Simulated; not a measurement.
# CdP2Te4, r2SCAN: a self-consistent calculation at fixed positions

Program: an electronic-structure code (development build), plane waves with its own PAW datasets. The cell is a known structure type with other elements put in, then strained and with its atoms displaced. It was generated, and needn't be a real material.

## Input

Lengths are in Å, energies in eV and positions fractional. Keys for the starting density, mixing and convergence are left out.

```yaml
crystal:
  lattice:
    - [0.050846, 6.286442, -0.042918]
    - [6.017453, 0.050846, -0.033458]
    - [3.066575, 3.210238, -6.011212]
  atoms:
    - { symbol: Cd, position: [0.001785, 0.99819, 0.993017] }
    - { symbol: P, position: [0.749121, 0.266273, 0.495086] }
    - { symbol: P, position: [0.496859, 0.497078, 0.994295] }
    - { symbol: Te, position: [0.38881, 0.401623, 0.727451] }
    - { symbol: Te, position: [0.584361, 0.121463, 0.262556] }
    - { symbol: Te, position: [0.872324, 0.865518, 0.732384] }
    - { symbol: Te, position: [0.113673, 0.60348, 0.28515] }
kpoints:
  mp_grid: { grid: [3, 4, 3], shift: [0.5, 0.5, 0.0] }
magnetization:
  spin_polarized: false
scf:
  occupations: { method: fermi_dirac }
  lower_state_search: "off"
hamiltonian:
  pseudopotentials: { kind: paw }
  xc: r2scan
basis:
  ecutwfc: 500
```

## Result

- Free energy: -37764.1456 eV per cell, -5394.8779 eV per atom (its zero depends on the PAW datasets)
- Energy extrapolated to zero smearing: -37764.1162 eV per cell
- Valence electrons: 94
- k-points at the start of the run: 18
- Spin: not polarised

Electrons near each atom are the smooth valence density's integral over a sphere (radii in Å: Cd 1.40, P 1.39, Te 1.40). The spheres may overlap, only waves up to 11 Å⁻¹ are summed, and the values aren't ionic charges.

| Atom | Electrons |
|---|---|
| Cd 1 | 18.74 |
| P 2 | 4.36 |
| P 3 | 4.30 |
| Te 4 | 14.12 |
| Te 5 | 14.08 |
| Te 6 | 14.09 |
| Te 7 | 14.12 |

Long-wave Fourier components of the smooth valence density, as its integral over the cell times exp(-iG·r), in electrons:

| h k l | d, Å | Re | Im |
|---|---|---|---|
| 0 0 1 | 5.972 | 10.2 | 0.92 |
| 1 0 1 | 5.594 | 10.3 | -0.89 |
| 1 0 0 | 5.531 | 11.5 | 2.33 |
| 0 1 1 | 5.397 | 12.6 | 2.01 |
| 0 1 0 | 5.350 | 10.5 | -2.26 |
| 1 1 1 | 4.382 | 16.2 | 2.46 |
| 1 -1 0 | 4.311 | 16.4 | -2.25 |
| 1 1 2 | 3.563 | 21.7 | -40.5 |
| 1 1 0 | 3.504 | 16.0 | 41.3 |
| 1 -1 1 | 3.498 | 17.5 | 42.2 |
| 1 -1 -1 | 3.493 | 21.8 | -42.3 |
| 1 0 2 | 3.384 | 16.4 | 5.59 |
| 1 0 -1 | 3.343 | 13.7 | -2.11 |
| 0 1 2 | 3.337 | 12.1 | -2.58 |

This state isn't known to be the ground state.
